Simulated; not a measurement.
# Zn2Y2B2, r2SCAN: a self-consistent calculation at fixed positions

Program: an electronic-structure code (development build), plane waves with its own PAW datasets. The cell is a known structure type with other elements put in, at an estimated volume. It was generated, and needn't be a real material.

## Input

Lengths are in Å, energies in eV and positions fractional. Keys for the starting density, mixing and convergence are left out.

```yaml
crystal:
  lattice:
    - [4.013298, 0.0, 0.0]
    - [-2.006649, 3.475621, 0.0]
    - [0.0, 0.0, 7.207871]
  atoms:
    - { symbol: Zn, position: [0.3333, 0.6667, 0.25] }
    - { symbol: Zn, position: [0.6666, 0.3333, 0.75] }
    - { symbol: "Y", position: [0.0, 0.0, 0.0] }
    - { symbol: "Y", position: [0.0, 0.0, 0.5] }
    - { symbol: B, position: [0.3333, 0.6667, 0.75] }
    - { symbol: B, position: [0.6666, 0.3333, 0.25] }
kpoints:
  mp_grid: { grid: [5, 5, 3], shift: [0.0, 0.0, 0.0] }
magnetization:
  spin_polarized: false
scf:
  occupations: { method: fermi_dirac, width: 0.1264 }
  lower_state_search: "off"
hamiltonian:
  pseudopotentials: { kind: paw }
  xc: r2scan
basis:
  ecutwfc: 500
```

## Result

- Free energy: -14685.3682 eV per cell, -2447.5614 eV per atom (its zero depends on the PAW datasets)
- Energy extrapolated to zero smearing: -14685.3207 eV per cell
- Valence electrons: 52
- k-points at the start of the run: 18
- Spin: not polarised

Electrons near each atom are the smooth valence density's integral over a sphere (radii in Å: Zn 1.40, Y 1.40, B 1.15). The spheres may overlap, only waves up to 11 Å⁻¹ are summed, and the values aren't ionic charges.

| Atom | Electrons |
|---|---|
| Zn 1 | 11.59 |
| Zn 2 | 11.59 |
| Y 3 | 8.83 |
| Y 4 | 8.83 |
| B 5 | 2.51 |
| B 6 | 2.51 |

Long-wave Fourier components of the smooth valence density, as its integral over the cell times exp(-iG·r), in electrons:

| h k l | d, Å | Re | Im |
|---|---|---|---|
| 0 0 2 | 3.604 | -9.48 | 0.00 |
| 0 1 0 | 3.476 | 1.32 | 0.00 |
| 1 0 0 | 3.476 | 1.32 | 0.00 |
| 1 -1 0 | 3.476 | 1.32 | 0.00 |
| 0 1 1 | 3.131 | 12.3 | 0.00 |
| 0 1 -1 | 3.131 | -12.3 | 0.00 |
| 1 0 1 | 3.131 | -12.3 | 0.00 |
| 1 0 -1 | 3.131 | 12.3 | 0.00 |
| 1 -1 1 | 3.131 | 12.3 | 0.00 |
| 1 -1 -1 | 3.131 | -12.3 | 0.00 |
| 0 1 2 | 2.502 | 16.7 | 0.00 |
| 0 1 -2 | 2.502 | 16.7 | 0.00 |
| 1 0 2 | 2.502 | 16.7 | 0.00 |
| 1 0 -2 | 2.502 | 16.7 | 0.00 |

This state isn't known to be the ground state.
